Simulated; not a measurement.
# Rb2Cu2Np2S6, PBE: a self-consistent calculation at fixed positions

Program: an electronic-structure code (development build), plane waves with its own PAW datasets. The cell matches entry 4303823 of the Crystallography Open Database, at 1.023 times its volume per atom.

## Input

Lengths are in Å, energies in eV and positions fractional. Keys for the starting density, mixing and convergence are left out.

```yaml
crystal:
  lattice:
    - [3.992108, 0.0, 0.0]
    - [1.996054, -7.240374, 0.0]
    - [0.0, 0.0, -10.300426]
  atoms:
    - { symbol: Rb, position: [0.7418, 0.5164, 0.75] }
    - { symbol: Rb, position: [0.2582, 0.4836, 0.25] }
    - { symbol: Cu, position: [0.46517, 0.06966, 0.75] }
    - { symbol: Cu, position: [0.53483, 0.93034, 0.25] }
    - { symbol: Np, position: [0.0, 0.0, 0.0] }
    - { symbol: Np, position: [0.0, 0.0, 0.5] }
    - { symbol: S, position: [0.05873, 0.88254, 0.75] }
    - { symbol: S, position: [0.94127, 0.11746, 0.25] }
    - { symbol: S, position: [0.37895, 0.2421, 0.94161] }
    - { symbol: S, position: [0.62105, 0.7579, 0.44161] }
    - { symbol: S, position: [0.62105, 0.7579, 0.05839] }
    - { symbol: S, position: [0.37895, 0.2421, 0.55839] }
kpoints:
  mp_grid: { grid: [5, 3, 2], shift: [0.0, 0.0, 0.5] }
magnetization:
  spin_polarized: false
scf:
  occupations: { method: fermi_dirac }
  lower_state_search: "off"
hamiltonian:
  pseudopotentials: { kind: paw }
  xc: pbe
basis:
  ecutwfc: 420
```

## Result

- Free energy: -54339.2736 eV per cell, -4528.2728 eV per atom (its zero depends on the PAW datasets)
- Energy extrapolated to zero smearing: -54338.7685 eV per cell
- Valence electrons: 122
- k-points at the start of the run: 8
- Spin: not polarised

Electrons near each atom are the smooth valence density's integral over a sphere (radii in Å: Rb 1.40, Cu 1.40, Np 1.40, S 1.32). The spheres may overlap, only waves up to 11 Å⁻¹ are summed, and the values aren't ionic charges.

| Atom | Electrons |
|---|---|
| Rb 1 | 7.47 |
| Rb 2 | 7.47 |
| Cu 3 | 18.66 |
| Cu 4 | 18.66 |
| Np 5 | 12.07 |
| Np 6 | 12.07 |
| S 7 | 5.44 |
| S 8 | 5.44 |
| S 9 | 5.39 |
| S 10 | 5.39 |
| S 11 | 5.39 |
| S 12 | 5.39 |

Long-wave Fourier components of the smooth valence density, as the integral over the cell of the density times exp(-iG·r), in electrons:

| h k l | d, Å | Re | Im |
|---|---|---|---|
| 0 1 0 | 7.240 | 51.6 | 0.00 |
| 0 1 1 | 5.923 | 13.9 | 0.00 |
| 0 1 -1 | 5.923 | -13.9 | 0.00 |
| 0 0 2 | 5.150 | -21.1 | 0.00 |
| 0 1 2 | 4.197 | -4.65 | 0.00 |
| 0 1 -2 | 4.197 | -4.65 | 0.00 |
| 1 0 0 | 3.849 | -18.3 | 0.00 |
| 1 1 0 | 3.849 | -18.3 | 0.00 |
| 0 2 0 | 3.620 | 33.3 | 0.00 |
| 1 0 1 | 3.605 | 2.47 | 0.00 |
| 1 0 -1 | 3.605 | -2.47 | 0.00 |
| 1 1 1 | 3.605 | -2.47 | 0.00 |
| 1 1 -1 | 3.605 | 2.47 | 0.00 |
| 0 2 1 | 3.415 | 19.5 | 0.00 |

This state isn't known to be the ground state.
